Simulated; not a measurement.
# VK3O8C, r2SCAN: a self-consistent calculation at fixed positions

Program: an electronic-structure code (development build), plane waves with its own PAW datasets. The cell matches entry 7121125 of the Crystallography Open Database, at 1.000 times its volume per atom.

## Input

Lengths are in Å, energies in eV and positions fractional. Keys for the starting density, mixing and convergence are left out.

```yaml
crystal:
  lattice:
    - [4.5, 4.6485, 0.0]
    - [4.5, -4.6485, 0.0]
    - [3.0415, 0.0, -4.70324]
  atoms:
    - { symbol: V, position: [0.41528, 0.41528, 0.79619] }
    - { symbol: K, position: [0.0055, 0.0055, 0.7153] }
    - { symbol: K, position: [0.77035, 0.33365, 0.15714] }
    - { symbol: K, position: [0.33365, 0.77035, 0.15714] }
    - { symbol: O, position: [0.3083, 0.3083, 0.1407] }
    - { symbol: O, position: [0.6639, 0.6639, 0.7278] }
    - { symbol: O, position: [0.6616, 0.6616, 0.3377] }
    - { symbol: O, position: [0.9232, 0.9232, 0.304] }
    - { symbol: O, position: [0.4437, 0.1649, 0.7023] }
    - { symbol: O, position: [0.1649, 0.4437, 0.7023] }
    - { symbol: O, position: [0.6468, 0.232, 0.7336] }
    - { symbol: O, position: [0.232, 0.6468, 0.7336] }
    - { symbol: C, position: [0.7554, 0.7554, 0.446] }
kpoints:
  mp_grid: { grid: [3, 3, 4], shift: [0.5, 0.5, 0.5] }
magnetization:
  spin_polarized: false
scf:
  occupations: { method: fermi_dirac, width: 0.0224 }
  lower_state_search: "off"
hamiltonian:
  pseudopotentials: { kind: paw }
  xc: r2scan
basis:
  ecutwfc: 500
```

## Result

- Free energy: -12347.5289 eV per cell, -949.8099 eV per atom (its zero depends on the PAW datasets)
- Energy extrapolated to zero smearing: -12347.5289 eV per cell
- Valence electrons: 92
- k-points at the start of the run: 12
- Spin: not polarised

Electrons near each atom are the smooth valence density's integral over a sphere (radii in Å: V 1.40, K 1.40, O 0.95, C 1.06). The spheres may overlap, only waves up to 11 Å⁻¹ are summed, and the values aren't ionic charges.

| Atom | Electrons |
|---|---|
| V 1 | 14.20 |
| K 2 | 7.82 |
| K 3 | 7.85 |
| K 4 | 7.85 |
| O 5 | 5.72 |
| O 6 | 5.94 |
| O 7 | 6.00 |
| O 8 | 5.98 |
| O 9 | 5.72 |
| O 10 | 5.72 |
| O 11 | 5.70 |
| O 12 | 5.70 |
| C 13 | 5.93 |

Long-wave Fourier components of the smooth valence density, as the integral over the cell of the density times exp(-iG·r), in electrons:

| h k l | d, Å | Re | Im |
|---|---|---|---|
| 0 1 0 | 5.864 | -12.8 | -2.58 |
| 1 0 0 | 5.864 | -12.8 | -2.58 |
| 0 1 1 | 4.782 | 6.41 | -16.8 |
| 1 0 1 | 4.782 | 6.41 | -16.8 |
| 0 0 1 | 4.703 | 0.11 | 16.4 |
| 1 -1 0 | 4.649 | 18.1 | 0.00 |
| 1 1 1 | 4.298 | -12.5 | 1.99 |
| 1 1 0 | 3.779 | 11.7 | 12.2 |
| 1 -1 1 | 3.306 | -6.72 | 4.24 |
| 1 -1 -1 | 3.306 | -6.72 | -4.24 |
| 0 2 1 | 3.156 | 7.32 | 21.1 |
| 2 0 1 | 3.156 | 7.32 | 21.1 |
| 0 1 -1 | 3.088 | -13.9 | 0.04 |
| 1 0 -1 | 3.088 | -13.9 | 0.04 |

This state isn't known to be the ground state.
